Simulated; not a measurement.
# Be8Fe4, r2SCAN: a self-consistent calculation at fixed positions

Program: an electronic-structure code (development build), plane waves with its own PAW datasets. The cell is strained, with displaced atoms. It was generated, and needn't be a real material.

## Input

Lengths are in Å, energies in eV and positions fractional. Keys for the starting density, mixing and convergence are left out.

```yaml
crystal:
  lattice:
    - [4.32181, 0.009057, 0.019547]
    - [-2.153061, 3.751173, -0.032659]
    - [0.031804, -0.042996, 6.990986]
  atoms:
    - { symbol: Be, position: [0.833692, 0.683233, 0.251729] }
    - { symbol: Be, position: [0.177383, 0.853357, 0.745791] }
    - { symbol: Be, position: [0.336407, 0.120122, 0.242256] }
    - { symbol: Be, position: [0.161586, 0.337094, 0.753197] }
    - { symbol: Be, position: [0.795545, 0.154793, 0.236029] }
    - { symbol: Be, position: [0.663439, 0.824067, 0.753367] }
    - { symbol: Be, position: [0.001083, 0.004183, 0.001528] }
    - { symbol: Be, position: [0.988094, 0.995531, 0.505178] }
    - { symbol: Fe, position: [0.312159, 0.673135, 0.07547] }
    - { symbol: Fe, position: [0.67774, 0.316772, 0.579034] }
    - { symbol: Fe, position: [0.333632, 0.687216, 0.441157] }
    - { symbol: Fe, position: [0.666536, 0.333703, 0.939483] }
kpoints:
  mp_grid: { grid: [5, 5, 3], shift: [0.0, 0.5, 0.0] }
magnetization:
  spin_polarized: false
scf:
  occupations: { method: fermi_dirac, width: 0.0332 }
  lower_state_search: "off"
hamiltonian:
  pseudopotentials: { kind: paw }
  xc: r2scan
basis:
  ecutwfc: 500
```

## Result

- Free energy: -18688.2869 eV per cell, -1557.3572 eV per atom (its zero depends on the PAW datasets)
- Energy extrapolated to zero smearing: -18688.2565 eV per cell
- Valence electrons: 80
- k-points at the start of the run: 38
- Spin: not polarised

Electrons near each atom are the smooth valence density's integral over a sphere (radii in Å: Be 1.31, Fe 1.40). The spheres may overlap, only waves up to 11 Å⁻¹ are summed, and the values aren't ionic charges.

| Atom | Electrons |
|---|---|
| Be 1 | 2.36 |
| Be 2 | 2.41 |
| Be 3 | 2.47 |
| Be 4 | 2.37 |
| Be 5 | 2.42 |
| Be 6 | 2.38 |
| Be 7 | 2.38 |
| Be 8 | 2.31 |
| Fe 9 | 15.85 |
| Fe 10 | 15.79 |
| Fe 11 | 15.78 |
| Fe 12 | 15.81 |

Long-wave Fourier components of the smooth valence density, as its integral over the cell times exp(-iG·r), in electrons:

| h k l | d, Å | Re | Im |
|---|---|---|---|
| 0 0 1 | 6.990 | 0.34 | 0.48 |
| 0 1 0 | 3.756 | -19.1 | 0.65 |
| 1 0 0 | 3.753 | -20.7 | -0.18 |
| 1 -1 0 | 3.739 | -27.9 | -1.05 |
| 0 0 2 | 3.495 | 28.7 | -3.89 |
| 0 1 -1 | 3.325 | -18.9 | -0.41 |
| 1 -1 1 | 3.316 | 15.7 | -1.67 |
| 1 0 1 | 3.309 | -15.9 | -0.35 |
| 1 0 -1 | 3.304 | 17.1 | 0.24 |
| 0 1 1 | 3.292 | 15.0 | -1.68 |
| 1 -1 -1 | 3.278 | -13.3 | -2.88 |
| 0 1 -2 | 2.574 | -10.8 | -0.39 |
| 1 -1 2 | 2.571 | -15.0 | 3.22 |
| 1 0 2 | 2.560 | -12.0 | -0.73 |

This state isn't known to be the ground state.
